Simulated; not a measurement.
# NiTiSn, r2SCAN: a self-consistent calculation at fixed positions

Program: an electronic-structure code (development build), plane waves with its own PAW datasets. The cell matches entry 1540336 of the Crystallography Open Database, at 1.008 times its volume per atom.

## Input

Lengths are in Å, energies in eV and positions fractional. Keys for the starting density, mixing and convergence are left out.

```yaml
crystal:
  lattice:
    - [0.0, 2.976687, 2.976687]
    - [2.976687, 0.0, 2.976687]
    - [2.976687, 2.976687, 0.0]
  atoms:
    - { symbol: Ni, position: [0.0, 0.0, 0.0] }
    - { symbol: Ti, position: [0.25, 0.25, 0.25] }
    - { symbol: Sn, position: [0.5, 0.5, 0.5] }
kpoints:
  mp_grid: { grid: [5, 5, 5], shift: [0.0, 0.0, 0.0] }
magnetization:
  spin_polarized: false
scf:
  occupations: { method: fermi_dirac }
  lower_state_search: "off"
hamiltonian:
  pseudopotentials: { kind: paw }
  xc: r2scan
basis:
  ecutwfc: 500
```

## Result

- Free energy: -14387.5899 eV per cell, -4795.8633 eV per atom (its zero depends on the PAW datasets)
- Energy extrapolated to zero smearing: -14387.5586 eV per cell
- Valence electrons: 44
- k-points at the start of the run: 10
- Spin: not polarised

Electrons near each atom are the smooth valence density's integral over a sphere (radii in Å: Ni 1.38, Ti 1.40, Sn 1.40). The spheres may overlap, only waves up to 11 Å⁻¹ are summed, and the values aren't ionic charges.

| Atom | Electrons |
|---|---|
| Ni 1 | 17.69 |
| Ti 2 | 11.24 |
| Sn 3 | 12.60 |

Long-wave Fourier components of the smooth valence density, as its integral over the cell times exp(-iG·r), in electrons:

| h k l | d, Å | Re | Im |
|---|---|---|---|
| 0 1 0 | 3.437 | 5.36 | -8.01 |
| 1 0 0 | 3.437 | 5.36 | -8.01 |
| 0 0 1 | 3.437 | 5.36 | -8.01 |
| 1 1 1 | 3.437 | 5.36 | 8.01 |
| 0 1 1 | 2.977 | 14.4 | 0.00 |
| 1 0 1 | 2.977 | 14.4 | 0.00 |
| 1 1 0 | 2.977 | 14.4 | 0.00 |
| 0 1 -1 | 2.105 | 21.6 | 0.00 |
| 1 0 -1 | 2.105 | 21.6 | 0.00 |
| 1 1 2 | 2.105 | 21.6 | 0.00 |
| 1 2 1 | 2.105 | 21.6 | 0.00 |
| 1 -1 0 | 2.105 | 21.6 | 0.00 |
| 2 1 1 | 2.105 | 21.6 | 0.00 |
| 0 2 1 | 1.795 | 5.06 | 4.10 |

This state isn't known to be the ground state.
